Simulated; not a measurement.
# Sb4Cl4I3, PBE: a self-consistent calculation at fixed positions

Program: an electronic-structure code (development build), plane waves with its own PAW datasets. The cell is a crystal's, with a point defect. It was generated, and needn't be a real material.

## Input

Lengths are in Å, energies in eV and positions fractional. Keys for the starting density, mixing and convergence are left out.

```yaml
crystal:
  lattice:
    - [8.648286, 0.009093, -0.003184]
    - [0.004314, 4.093132, -2.6e-05]
    - [-0.003811, -6.7e-05, 10.41607]
  atoms:
    - { symbol: Sb, position: [0.091912, 0.303462, 0.117462] }
    - { symbol: Sb, position: [0.407543, 0.743839, 0.637926] }
    - { symbol: Sb, position: [0.60456, 0.2546, 0.397857] }
    - { symbol: Sb, position: [0.860068, 0.743418, 0.878365] }
    - { symbol: Cl, position: [0.863095, 0.256797, 0.043014] }
    - { symbol: Cl, position: [0.668657, 0.695588, 0.556327] }
    - { symbol: Cl, position: [0.361346, 0.256948, 0.491901] }
    - { symbol: Cl, position: [0.17269, 0.716908, 0.951512] }
    - { symbol: I, position: [0.532604, 0.303877, 0.825497] }
    - { symbol: I, position: [0.051856, 0.199243, 0.646663] }
    - { symbol: I, position: [0.512563, 0.768188, 0.172722] }
kpoints:
  mp_grid: { grid: [2, 5, 2], shift: [0.5, 0.5, 0.5] }
magnetization:
  spin_polarized: false
scf:
  occupations: { method: fermi_dirac }
  lower_state_search: "off"
hamiltonian:
  pseudopotentials: { kind: paw }
  xc: pbe
basis:
  ecutwfc: 420
```

## Result

- Free energy: -52791.4931 eV per cell, -4799.2266 eV per atom (its zero depends on the PAW datasets)
- Energy extrapolated to zero smearing: -52791.3415 eV per cell
- Valence electrons: 139
- k-points at the start of the run: 10
- Spin: not polarised

Electrons near each atom are the smooth valence density's integral over a sphere (radii in Å: Sb 1.40, Cl 1.28, I 1.40). The spheres may overlap, only waves up to 11 Å⁻¹ are summed, and the values aren't ionic charges.

| Atom | Electrons |
|---|---|
| Sb 1 | 13.21 |
| Sb 2 | 13.05 |
| Sb 3 | 13.04 |
| Sb 4 | 12.88 |
| Cl 5 | 6.43 |
| Cl 6 | 6.29 |
| Cl 7 | 6.37 |
| Cl 8 | 6.19 |
| I 9 | 15.07 |
| I 10 | 15.03 |
| I 11 | 15.03 |

Long-wave Fourier components of the smooth valence density, as its integral over the cell times exp(-iG·r), in electrons:

| h k l | d, Å | Re | Im |
|---|---|---|---|
| 0 0 1 | 10.416 | 5.26 | 17.7 |
| 1 0 0 | 8.648 | -18.3 | 3.13 |
| 1 0 -1 | 6.656 | 18.7 | -2.85 |
| 1 0 1 | 6.651 | 21.5 | 10.9 |
| 0 0 2 | 5.208 | 2.00 | -16.8 |
| 1 0 -2 | 4.463 | 36.6 | 13.0 |
| 1 0 2 | 4.460 | -13.8 | -11.4 |
| 2 0 0 | 4.324 | 37.7 | -13.6 |
| 0 1 0 | 4.093 | -6.55 | -10.9 |
| 2 0 -1 | 3.995 | 16.4 | 0.53 |
| 2 0 1 | 3.993 | -13.4 | 6.51 |
| 0 1 -1 | 3.810 | -3.02 | 10.2 |
| 0 1 1 | 3.809 | -7.54 | 9.03 |
| 1 1 0 | 3.703 | 0.33 | -14.3 |

This state isn't known to be the ground state.
